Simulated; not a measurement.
# Ca2C2O6, r2SCAN: a self-consistent calculation at fixed positions

Program: an electronic-structure code (development build), plane waves with its own PAW datasets. The cell matches entry 3000000 of the Crystallography Open Database, at 0.998 times its volume per atom.

## Input

Lengths are in Å, energies in eV and positions fractional. Keys for the starting density, mixing and convergence are left out.

```yaml
crystal:
  lattice:
    - [-8.46580386, 0.0, 0.0]
    - [0.0, -3.57609041, 2.06171667]
    - [0.0, 3.57609041, 2.06171667]
  atoms:
    - { symbol: Ca, position: [0.5, 0.5, 0.5] }
    - { symbol: Ca, position: [0.0, 0.5, 0.5] }
    - { symbol: C, position: [0.75, 0.812, 0.092] }
    - { symbol: C, position: [0.25, 0.092, 0.812] }
    - { symbol: O, position: [0.6205, 0.8925, 0.2347] }
    - { symbol: O, position: [0.3795, 0.2347, 0.8925] }
    - { symbol: O, position: [0.8795, 0.8925, 0.2347] }
    - { symbol: O, position: [0.1205, 0.2347, 0.8925] }
    - { symbol: O, position: [0.75, 0.648, 0.7344] }
    - { symbol: O, position: [0.25, 0.7344, 0.648] }
kpoints:
  mp_grid: { grid: [2, 5, 5], shift: [0.5, 0.0, 0.0] }
magnetization:
  spin_polarized: false
scf:
  occupations: { method: fermi_dirac }
  lower_state_search: "off"
hamiltonian:
  pseudopotentials: { kind: paw }
  xc: r2scan
basis:
  ecutwfc: 500
```

## Result

- Free energy: -7565.1341 eV per cell, -756.5134 eV per atom (its zero depends on the PAW datasets)
- Energy extrapolated to zero smearing: -7565.1341 eV per cell
- Valence electrons: 64
- k-points at the start of the run: 9
- Spin: not polarised

Electrons near each atom are the smooth valence density's integral over a sphere (radii in Å: Ca 1.40, C 1.06, O 0.95). The spheres may overlap, only waves up to 11 Å⁻¹ are summed, and the values aren't ionic charges.

| Atom | Electrons |
|---|---|
| Ca 1 | 8.48 |
| Ca 2 | 8.48 |
| C 3 | 6.68 |
| C 4 | 6.68 |
| O 5 | 6.13 |
| O 6 | 6.13 |
| O 7 | 6.13 |
| O 8 | 6.13 |
| O 9 | 6.07 |
| O 10 | 6.07 |

Long-wave Fourier components of the smooth valence density, as the integral over the cell of the density times exp(-iG·r), in electrons:

| h k l | d, Å | Re | Im |
|---|---|---|---|
| 2 0 0 | 4.233 | -0.61 | 0.00 |
| 0 1 -1 | 3.576 | 9.55 | 0.00 |
| 0 0 1 | 3.572 | -4.77 | 6.37 |
| 0 1 0 | 3.572 | -4.77 | 6.37 |
| 1 1 -1 | 3.294 | -20.4 | 0.00 |
| 1 -1 1 | 3.294 | 20.4 | 0.00 |
| 1 0 1 | 3.291 | 12.8 | -1.30 |
| 1 0 -1 | 3.291 | -12.8 | -1.30 |
| 1 1 0 | 3.291 | -12.8 | 1.30 |
| 1 -1 0 | 3.291 | 12.8 | 1.30 |
| 2 1 -1 | 2.732 | 3.24 | 0.00 |
| 2 -1 1 | 2.732 | 3.24 | 0.00 |
| 2 0 1 | 2.730 | -9.03 | -8.60 |
| 2 0 -1 | 2.730 | -9.03 | 8.60 |

This state isn't known to be the ground state.
